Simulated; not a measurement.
# Sb4Se4I4Bi6Zn6, r2SCAN: a self-consistent calculation at fixed positions

Program: an electronic-structure code (development build), plane waves with its own PAW datasets. The cell is a stack of two films. It was generated, and needn't be a real material.

## Input

Lengths are in Å, energies in eV and positions fractional. Keys for the starting density, mixing and convergence are left out.

```yaml
crystal:
  lattice:
    - [4.439626, 0.02603, -0.032465]
    - [-0.04808, -7.856464, 0.073732]
    - [-0.16802, -0.206593, 23.111703]
  atoms:
    - { symbol: Sb, position: [0.283512, 0.019846, 0.167837] }
    - { symbol: Sb, position: [0.729785, 0.289832, 0.409744] }
    - { symbol: Sb, position: [0.268704, 0.520522, 0.288799] }
    - { symbol: Sb, position: [0.819898, 0.801573, 0.050678] }
    - { symbol: Se, position: [0.284227, 0.752677, 0.136406] }
    - { symbol: Se, position: [0.79078, 0.585371, 0.380893] }
    - { symbol: Se, position: [0.317577, 0.2443, 0.332207] }
    - { symbol: Se, position: [0.737606, 0.074071, 0.098647] }
    - { symbol: I, position: [0.213489, 0.427871, 0.035095] }
    - { symbol: I, position: [0.7729, 0.917018, 0.276985] }
    - { symbol: I, position: [0.261624, 0.935502, 0.437907] }
    - { symbol: I, position: [0.777564, 0.411346, 0.207291] }
    - { symbol: Bi, position: [0.539945, 0.991183, 0.623005] }
    - { symbol: Bi, position: [0.997978, 0.031476, 0.789919] }
    - { symbol: Bi, position: [0.469727, 0.011923, 0.959735] }
    - { symbol: Bi, position: [0.475367, 0.503661, 0.502067] }
    - { symbol: Bi, position: [0.983735, 0.522346, 0.676248] }
    - { symbol: Bi, position: [0.43742, 0.527444, 0.843428] }
    - { symbol: Zn, position: [0.459542, 0.62714, 0.62893] }
    - { symbol: Zn, position: [0.895537, 0.643414, 0.786013] }
    - { symbol: Zn, position: [0.513996, 0.641947, 0.952433] }
    - { symbol: Zn, position: [0.421419, 0.108987, 0.506057] }
    - { symbol: Zn, position: [0.985765, 0.151105, 0.68717] }
    - { symbol: Zn, position: [0.482418, 0.126478, 0.840877] }
kpoints:
  mp_grid: { grid: [4, 3, 1], shift: [0.0, 0.0, 0.0] }
magnetization:
  spin_polarized: false
scf:
  occupations: { method: fermi_dirac }
  lower_state_search: "off"
hamiltonian:
  pseudopotentials: { kind: paw }
  xc: r2scan
basis:
  ecutwfc: 500
```

## Result

- Free energy: -172436.7248 eV per cell, -7184.8635 eV per atom (its zero depends on the PAW datasets)
- Energy extrapolated to zero smearing: -172436.5488 eV per cell
- Valence electrons: 354
- k-points at the start of the run: 7
- Spin: not polarised

Electrons near each atom are the smooth valence density's integral over a sphere (radii in Å: Sb 1.40, Se 1.40, I 1.40, Bi 1.40, Zn 1.40). The spheres may overlap, only waves up to 11 Å⁻¹ are summed, and the values aren't ionic charges.

| Atom | Electrons |
|---|---|
| Sb 1 | 13.17 |
| Sb 2 | 13.12 |
| Sb 3 | 12.95 |
| Sb 4 | 12.98 |
| Se 5 | 15.23 |
| Se 6 | 15.03 |
| Se 7 | 15.16 |
| Se 8 | 15.13 |
| I 9 | 15.04 |
| I 10 | 15.05 |
| I 11 | 15.25 |
| I 12 | 15.07 |
| Bi 13 | 12.77 |
| Bi 14 | 12.96 |
| Bi 15 | 12.70 |
| Bi 16 | 12.70 |
| Bi 17 | 12.94 |
| Bi 18 | 12.85 |
| Zn 19 | 11.19 |
| Zn 20 | 11.11 |
| Zn 21 | 11.00 |
| Zn 22 | 11.39 |
| Zn 23 | 11.13 |
| Zn 24 | 11.15 |

Long-wave Fourier components of the smooth valence density, as its integral over the cell times exp(-iG·r), in electrons:

| h k l | d, Å | Re | Im |
|---|---|---|---|
| 0 0 1 | 23.107 | 1.63 | -29.3 |
| 0 0 2 | 11.553 | -11.9 | 1.55 |
| 0 1 0 | 7.855 | 4.16 | 2.52 |
| 0 0 3 | 7.702 | 8.10 | -31.5 |
| 0 1 1 | 7.479 | 7.57 | 21.1 |
| 0 1 -1 | 7.396 | 18.3 | 21.2 |
| 0 1 2 | 6.552 | 25.4 | -12.9 |
| 0 1 -2 | 6.442 | -10.1 | 26.8 |
| 0 0 4 | 5.777 | -17.0 | -4.66 |
| 0 1 3 | 5.550 | -28.2 | -8.24 |
| 0 1 -3 | 5.450 | -20.7 | 13.1 |
| 0 1 4 | 4.695 | -6.38 | 0.60 |
| 0 0 5 | 4.621 | 10.2 | -31.5 |
| 0 1 -4 | 4.614 | -7.55 | -6.94 |

This state isn't known to be the ground state.
